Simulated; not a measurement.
# Sb4K4Mn2, a composed functional: a self-consistent calculation at fixed positions

Program: an electronic-structure code (development build), plane waves with its own PAW datasets. The cell is a known structure type with other elements put in, at an estimated volume. It was generated, and needn't be a real material.

## Input

Lengths are in Å, energies in eV and positions fractional. Keys for the starting density, mixing and convergence are left out.

```yaml
crystal:
  lattice:
    - [0.0, 0.0, 6.711261]
    - [7.302024, 0.0, 0.0]
    - [3.651012, 6.886537, -3.35563]
  atoms:
    - { symbol: Sb, position: [0.8911, 0.31, 0.7822] }
    - { symbol: Sb, position: [0.1089, 0.69, 0.2178] }
    - { symbol: Sb, position: [0.6089, 0.0922, 0.2178] }
    - { symbol: Sb, position: [0.3911, 0.9078, 0.7822] }
    - { symbol: K, position: [0.1445, 0.1835, 0.289] }
    - { symbol: K, position: [0.8555, 0.8165, 0.711] }
    - { symbol: K, position: [0.3555, 0.4725, 0.711] }
    - { symbol: K, position: [0.6445, 0.5275, 0.289] }
    - { symbol: Mn, position: [0.25, 0.0, 0.0] }
    - { symbol: Mn, position: [0.75, 0.0, 0.0] }
kpoints:
  mp_grid: { grid: [3, 3, 3], shift: [0.0, 0.0, 0.0] }
magnetization:
  spin_polarized: false
scf:
  occupations: { method: fermi_dirac }
  lower_state_search: "off"
hamiltonian:
  pseudopotentials: { kind: paw }
  xc: { exchange: b88, correlation: pbe }
basis:
  ecutwfc: 420
```

## Result

- Free energy: -40001.1002 eV per cell, -4000.1100 eV per atom (its zero depends on the PAW datasets)
- Energy extrapolated to zero smearing: -40000.9488 eV per cell
- Valence electrons: 126
- k-points at the start of the run: 8
- Spin: not polarised

Electrons near each atom are the smooth valence density's integral over a sphere (radii in Å: Sb 1.40, K 1.40, Mn 1.40). The spheres may overlap, only waves up to 11 Å⁻¹ are summed, and the values aren't ionic charges.

| Atom | Electrons |
|---|---|
| Sb 1 | 13.14 |
| Sb 2 | 13.14 |
| Sb 3 | 13.14 |
| Sb 4 | 13.14 |
| K 5 | 7.86 |
| K 6 | 7.86 |
| K 7 | 7.86 |
| K 8 | 7.86 |
| Mn 9 | 14.25 |
| Mn 10 | 14.25 |

Long-wave Fourier components of the smooth valence density, as its integral over the cell times exp(-iG·r), in electrons:

| h k l | d, Å | Re | Im |
|---|---|---|---|
| 0 0 1 | 6.886 | 31.1 | 0.00 |
| 0 1 0 | 6.451 | 31.1 | 0.00 |
| 0 1 1 | 6.451 | 31.1 | 0.00 |
| 1 1 -1 | 4.015 | -19.5 | 0.00 |
| 1 -1 -2 | 4.015 | 19.5 | 0.00 |
| 1 1 1 | 4.015 | 19.5 | 0.00 |
| 1 -1 0 | 4.015 | -19.5 | 0.00 |
| 0 1 2 | 3.887 | 28.1 | 0.00 |
| 0 1 -1 | 3.887 | 28.1 | 0.00 |
| 0 2 1 | 3.651 | -23.9 | 0.00 |
| 0 0 2 | 3.443 | -34.0 | 0.00 |
| 2 0 -1 | 3.356 | 38.8 | 0.00 |
| 0 2 0 | 3.226 | 18.2 | 0.00 |
| 0 2 2 | 3.226 | 18.2 | 0.00 |

This state isn't known to be the ground state.
